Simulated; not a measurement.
# CoAl11As12, r2SCAN +U: a self-consistent calculation at fixed positions

Program: an electronic-structure code (development build), plane waves with its own PAW datasets. The cell is a crystal's, with a point defect. It was generated, and needn't be a real material.

## Input

Lengths are in Å, energies in eV and positions fractional. Keys for the starting density, mixing and convergence are left out.

```yaml
crystal:
  lattice:
    - [0.0, 5.72057941, 5.72057941]
    - [5.72057941, 0.0, 5.72057941]
    - [8.58086912, 8.58086912, 0.0]
  atoms:
    - { symbol: Co, position: [0.0, 0.0, 0.0], spin: 4.0 }
    - { symbol: Al, position: [0.0, 0.0, 0.333333333] }
    - { symbol: Al, position: [0.0, 0.0, 0.666666667] }
    - { symbol: Al, position: [0.0, 0.5, 0.0] }
    - { symbol: Al, position: [0.0, 0.5, 0.333333333] }
    - { symbol: Al, position: [0.0, 0.5, 0.666666667] }
    - { symbol: Al, position: [0.5, 0.0, 0.0] }
    - { symbol: Al, position: [0.5, 0.0, 0.333333333] }
    - { symbol: Al, position: [0.5, 0.0, 0.666666667] }
    - { symbol: Al, position: [0.5, 0.5, 0.0] }
    - { symbol: Al, position: [0.5, 0.5, 0.333333333] }
    - { symbol: Al, position: [0.5, 0.5, 0.666666667] }
    - { symbol: As, position: [0.125, 0.125, 0.083333333] }
    - { symbol: As, position: [0.125, 0.125, 0.416666667] }
    - { symbol: As, position: [0.125, 0.125, 0.75] }
    - { symbol: As, position: [0.125, 0.625, 0.083333333] }
    - { symbol: As, position: [0.125, 0.625, 0.416666667] }
    - { symbol: As, position: [0.125, 0.625, 0.75] }
    - { symbol: As, position: [0.625, 0.125, 0.083333333] }
    - { symbol: As, position: [0.625, 0.125, 0.416666667] }
    - { symbol: As, position: [0.625, 0.125, 0.75] }
    - { symbol: As, position: [0.625, 0.625, 0.083333333] }
    - { symbol: As, position: [0.625, 0.625, 0.416666667] }
    - { symbol: As, position: [0.625, 0.625, 0.75] }
kpoints:
  mp_grid: { grid: [3, 3, 2], shift: [0.5, 0.5, 0.5] }
magnetization:
  spin_polarized: true
scf:
  occupations: { method: fermi_dirac, width: 0.0773 }
hamiltonian:
  pseudopotentials: { kind: paw }
  xc: r2scan
  hubbard:
    projectors: all-electron-ortho-atomic
    sites: [{ species: Co, l: d, u_eff: 2.17 }]
basis:
  ecutwfc: 500
```

## Result

- Free energy: -69462.8810 eV per cell, -2894.2867 eV per atom (its zero depends on the PAW datasets)
- Energy extrapolated to zero smearing: -69462.8468 eV per cell
- Valence electrons: 230
- k-points at the start of the run: 6
- Spin: collinear

Electrons near each atom are the smooth valence density's integral over a sphere (radii in Å: Co 1.39, Al 1.40, As 1.40). The spheres may overlap, only waves up to 11 Å⁻¹ are summed, and the values aren't ionic charges. The spin moments are the program's own, from other spheres that don't overlap.

| Atom | Electrons | Spin moment, μB |
|---|---|---|
| Co 1 | 16.22 | 2.37 |
| Al 2 | 2.11 | 0.00 |
| Al 3 | 2.11 | 0.00 |
| Al 4 | 2.12 | 0.00 |
| Al 5 | 2.12 | 0.00 |
| Al 6 | 2.11 | 0.00 |
| Al 7 | 2.12 | 0.00 |
| Al 8 | 2.12 | 0.00 |
| Al 9 | 2.11 | 0.00 |
| Al 10 | 2.11 | 0.00 |
| Al 11 | 2.11 | 0.00 |
| Al 12 | 2.11 | 0.00 |
| As 13 | 14.27 | -0.06 |
| As 14 | 14.32 | -0.02 |
| As 15 | 14.29 | -0.03 |
| As 16 | 14.27 | -0.07 |
| As 17 | 14.33 | -0.01 |
| As 18 | 14.33 | -0.01 |
| As 19 | 14.27 | -0.07 |
| As 20 | 14.33 | -0.01 |
| As 21 | 14.33 | -0.01 |
| As 22 | 14.33 | -0.01 |
| As 23 | 14.33 | -0.01 |
| As 24 | 14.33 | -0.01 |

Eigenvalues of the Hubbard occupation matrices (spin up; spin down):

- Co 1 3d: 0.98 0.98 0.98 0.99 0.99; 0.17 0.17 0.18 0.98 0.98

Long-wave Fourier components of the smooth valence density, as its integral over the cell times exp(-iG·r), in electrons:

| h k l | d, Å | Re | Im |
|---|---|---|---|
| 0 0 1 | 9.908 | 13.9 | 0.01 |
| 1 1 1 | 7.006 | 13.7 | 0.01 |
| 0 1 1 | 6.606 | 13.7 | 0.01 |
| 1 0 1 | 6.606 | 13.7 | 0.01 |
| 0 1 0 | 6.606 | 13.7 | -0.02 |
| 1 0 0 | 6.606 | 13.7 | -0.02 |
| 1 1 2 | 5.721 | 13.5 | 0.02 |
| 1 1 0 | 5.721 | 13.5 | -0.02 |
| 0 0 2 | 4.954 | 13.3 | -0.02 |
| 0 1 2 | 4.806 | 13.3 | 0.01 |
| 1 0 2 | 4.806 | 13.3 | 0.01 |
| 0 1 -1 | 4.806 | 13.3 | -0.01 |
| 1 0 -1 | 4.806 | 13.3 | -0.01 |
| 1 1 3 | 4.045 | 13.0 | 0.00 |

This state isn't known to be the ground state.
